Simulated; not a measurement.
# CrF3, LDA: a self-consistent calculation at fixed positions

Program: an electronic-structure code (development build), plane waves with its own PAW datasets. The cell is a known structure type with other elements put in, at an estimated volume. It was generated, and needn't be a real material.

## Input

Lengths are in Å, energies in eV and positions fractional. Keys for the starting density, mixing and convergence are left out.

```yaml
crystal:
  lattice:
    - [3.86617414, 0.0, 0.0]
    - [0.0, 3.86617414, 0.0]
    - [0.0, 0.0, 3.86617414]
  atoms:
    - { symbol: Cr, position: [0.0, 0.0, 0.0], spin: 3.0 }
    - { symbol: F, position: [0.5, 0.0, 0.0] }
    - { symbol: F, position: [0.0, 0.5, 0.0] }
    - { symbol: F, position: [0.0, 0.0, 0.5] }
kpoints:
  mp_grid: { grid: [5, 5, 5], shift: [0.0, 0.0, 0.0] }
magnetization:
  spin_polarized: true
scf:
  occupations: { method: fermi_dirac, width: 0.028 }
hamiltonian:
  pseudopotentials: { kind: paw }
  xc: lda
basis:
  ecutwfc: 420
```

## Result

- Free energy: -5705.6722 eV per cell, -1426.4180 eV per atom (its zero depends on the PAW datasets)
- Energy extrapolated to zero smearing: -5705.6683 eV per cell
- Valence electrons: 35
- k-points at the start of the run: 10
- Spin: collinear
- Total spin moment of the cell: about 3.0 μB

Electrons near each atom are the smooth valence density's integral over a sphere (radii in Å: Cr 1.40, F 0.96). The spheres may overlap, only waves up to 11 Å⁻¹ are summed, and the values aren't ionic charges. The spin moments are the program's own, from other spheres that don't overlap.

| Atom | Electrons | Spin moment, μB |
|---|---|---|
| Cr 1 | 14.00 | 2.37 |
| F 2 | 6.71 | 0.04 |
| F 3 | 6.71 | 0.04 |
| F 4 | 6.71 | 0.04 |

Long-wave Fourier components of the smooth valence density, as the integral over the cell of the density times exp(-iG·r), in electrons:

| h k l | d, Å | Re | Im |
|---|---|---|---|
| 0 0 1 | 3.866 | 16.5 | 0.00 |
| 0 1 0 | 3.866 | 16.5 | 0.00 |
| 1 0 0 | 3.866 | 16.5 | 0.00 |
| 0 1 1 | 2.734 | 3.46 | 0.00 |
| 0 1 -1 | 2.734 | 3.46 | 0.00 |
| 1 0 1 | 2.734 | 3.46 | 0.00 |
| 1 0 -1 | 2.734 | 3.46 | 0.00 |
| 1 1 0 | 2.734 | 3.46 | 0.00 |
| 1 -1 0 | 2.734 | 3.46 | 0.00 |
| 1 1 1 | 2.232 | -5.85 | 0.00 |
| 1 1 -1 | 2.232 | -5.85 | 0.00 |
| 1 -1 1 | 2.232 | -5.85 | 0.00 |
| 1 -1 -1 | 2.232 | -5.85 | 0.00 |
| 0 0 2 | 1.933 | 17.8 | 0.00 |

This state isn't known to be the ground state.
